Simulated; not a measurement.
# As2K6, r2SCAN: a self-consistent calculation at fixed positions

Program: an electronic-structure code (development build), plane waves with its own PAW datasets. The cell matches entry 1010297 of the Crystallography Open Database, at 1.000 times its volume per atom.

## Input

Lengths are in Å, energies in eV and positions fractional. Keys for the starting density, mixing and convergence are left out.

```yaml
crystal:
  lattice:
    - [5.781788, 0.0, 0.0]
    - [-2.890894, 5.007176, 0.0]
    - [0.0, 0.0, 10.221624]
  atoms:
    - { symbol: As, position: [0.3333, 0.6667, 0.25] }
    - { symbol: As, position: [0.6666, 0.3333, 0.75] }
    - { symbol: K, position: [0.0, 0.0, 0.25] }
    - { symbol: K, position: [0.0, 0.0, 0.75] }
    - { symbol: K, position: [0.3333, 0.6667, 0.583] }
    - { symbol: K, position: [0.6666, 0.3333, 0.083] }
    - { symbol: K, position: [0.3333, 0.6667, 0.917] }
    - { symbol: K, position: [0.6667, 0.3334, 0.417] }
kpoints:
  mp_grid: { grid: [4, 4, 2], shift: [0.0, 0.0, 0.5] }
magnetization:
  spin_polarized: false
scf:
  occupations: { method: fermi_dirac, width: 0.0458 }
  lower_state_search: "off"
hamiltonian:
  pseudopotentials: { kind: paw }
  xc: r2scan
basis:
  ecutwfc: 500
```

## Result

- Free energy: -18987.7418 eV per cell, -2373.4677 eV per atom (its zero depends on the PAW datasets)
- Energy extrapolated to zero smearing: -18987.7418 eV per cell
- Valence electrons: 84
- k-points at the start of the run: 16
- Spin: not polarised

Electrons near each atom are the smooth valence density's integral over a sphere (radii in Å: As 1.40, K 1.40). The spheres may overlap, only waves up to 11 Å⁻¹ are summed, and the values aren't ionic charges.

| Atom | Electrons |
|---|---|
| As 1 | 13.92 |
| As 2 | 13.92 |
| K 3 | 7.86 |
| K 4 | 7.86 |
| K 5 | 7.84 |
| K 6 | 7.84 |
| K 7 | 7.84 |
| K 8 | 7.84 |

Long-wave Fourier components of the smooth valence density, as its integral over the cell times exp(-iG·r), in electrons:

| h k l | d, Å | Re | Im |
|---|---|---|---|
| 0 0 2 | 5.111 | -26.6 | 0.00 |
| 0 1 0 | 5.007 | -13.3 | 0.00 |
| 1 0 0 | 5.007 | -13.3 | -0.01 |
| 1 -1 0 | 5.007 | -13.3 | -0.01 |
| 0 1 1 | 4.497 | 10.5 | 0.00 |
| 0 1 -1 | 4.497 | -10.5 | 0.00 |
| 1 0 1 | 4.497 | -10.5 | -0.01 |
| 1 0 -1 | 4.497 | 10.5 | 0.00 |
| 1 -1 1 | 4.497 | 10.5 | 0.00 |
| 1 -1 -1 | 4.497 | -10.5 | 0.00 |
| 0 1 2 | 3.577 | -6.25 | 0.00 |
| 0 1 -2 | 3.577 | -6.25 | 0.00 |
| 1 0 2 | 3.577 | -6.25 | 0.01 |
| 1 0 -2 | 3.577 | -6.25 | 0.00 |

This state isn't known to be the ground state.
